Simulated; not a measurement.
# Pd4ClBi2Dy, PBE: a self-consistent calculation at fixed positions

Program: an electronic-structure code (development build), plane waves with its own PAW datasets. The cell is a known structure type with other elements put in, then strained and with its atoms displaced. It was generated, and needn't be a real material.

## Input

Lengths are in Å, energies in eV and positions fractional. Keys for the starting density, mixing and convergence are left out.

```yaml
crystal:
  lattice:
    - [4.171952, -0.015731, 0.021248]
    - [-0.015731, 4.184429, -0.000848]
    - [0.049012, -0.001955, 9.746296]
  atoms:
    - { symbol: Pd, position: [0.503502, 0.985232, 0.839592] }
    - { symbol: Pd, position: [0.991787, 0.504882, 0.842537] }
    - { symbol: Pd, position: [0.518053, 0.026039, 0.158983] }
    - { symbol: Pd, position: [0.019012, 0.504987, 0.161527] }
    - { symbol: Cl, position: [0.990931, 0.007784, 0.495822] }
    - { symbol: Bi, position: [0.524777, 0.510012, 0.713245] }
    - { symbol: Bi, position: [0.503058, 0.50257, 0.277321] }
    - { symbol: Dy, position: [0.993157, 0.010818, 0.001149] }
kpoints:
  mp_grid: { grid: [4, 4, 2], shift: [0.0, 0.0, 0.0] }
magnetization:
  spin_polarized: false
scf:
  occupations: { method: fermi_dirac }
  lower_state_search: "off"
hamiltonian:
  pseudopotentials: { kind: paw }
  xc: pbe
basis:
  ecutwfc: 420
```

## Result

- Free energy: -64361.7290 eV per cell, -8045.2161 eV per atom (its zero depends on the PAW datasets)
- Energy extrapolated to zero smearing: -64361.3091 eV per cell
- Valence electrons: 129
- k-points at the start of the run: 20
- Spin: not polarised

Electrons near each atom are the smooth valence density's integral over a sphere (radii in Å: Pd 1.40, Cl 1.28, Bi 1.40, Dy 1.40). The spheres may overlap, only waves up to 11 Å⁻¹ are summed, and the values aren't ionic charges.

| Atom | Electrons |
|---|---|
| Pd 1 | 17.75 |
| Pd 2 | 17.76 |
| Pd 3 | 17.84 |
| Pd 4 | 17.83 |
| Cl 5 | 6.10 |
| Bi 6 | 13.30 |
| Bi 7 | 13.43 |
| Dy 8 | 18.52 |

Long-wave Fourier components of the smooth valence density, as its integral over the cell times exp(-iG·r), in electrons:

| h k l | d, Å | Re | Im |
|---|---|---|---|
| 0 0 1 | 9.746 | 43.7 | -0.63 |
| 0 0 2 | 4.873 | -24.4 | -0.97 |
| 0 1 0 | 4.184 | -0.66 | -0.59 |
| 1 0 0 | 4.172 | -0.31 | 3.73 |
| 1 0 1 | 3.849 | 11.7 | 0.28 |
| 0 1 -1 | 3.845 | 17.2 | -1.28 |
| 0 1 1 | 3.845 | 10.3 | -0.75 |
| 1 0 -1 | 3.821 | 16.1 | 0.79 |
| 0 0 3 | 3.249 | -30.0 | 0.86 |
| 1 0 2 | 3.185 | 31.9 | 0.40 |
| 0 1 -2 | 3.175 | 34.9 | -2.32 |
| 0 1 2 | 3.174 | 29.6 | -1.00 |
| 1 0 -2 | 3.153 | 32.4 | -2.03 |
| 1 -1 0 | 2.966 | -14.5 | 1.83 |

This state isn't known to be the ground state.
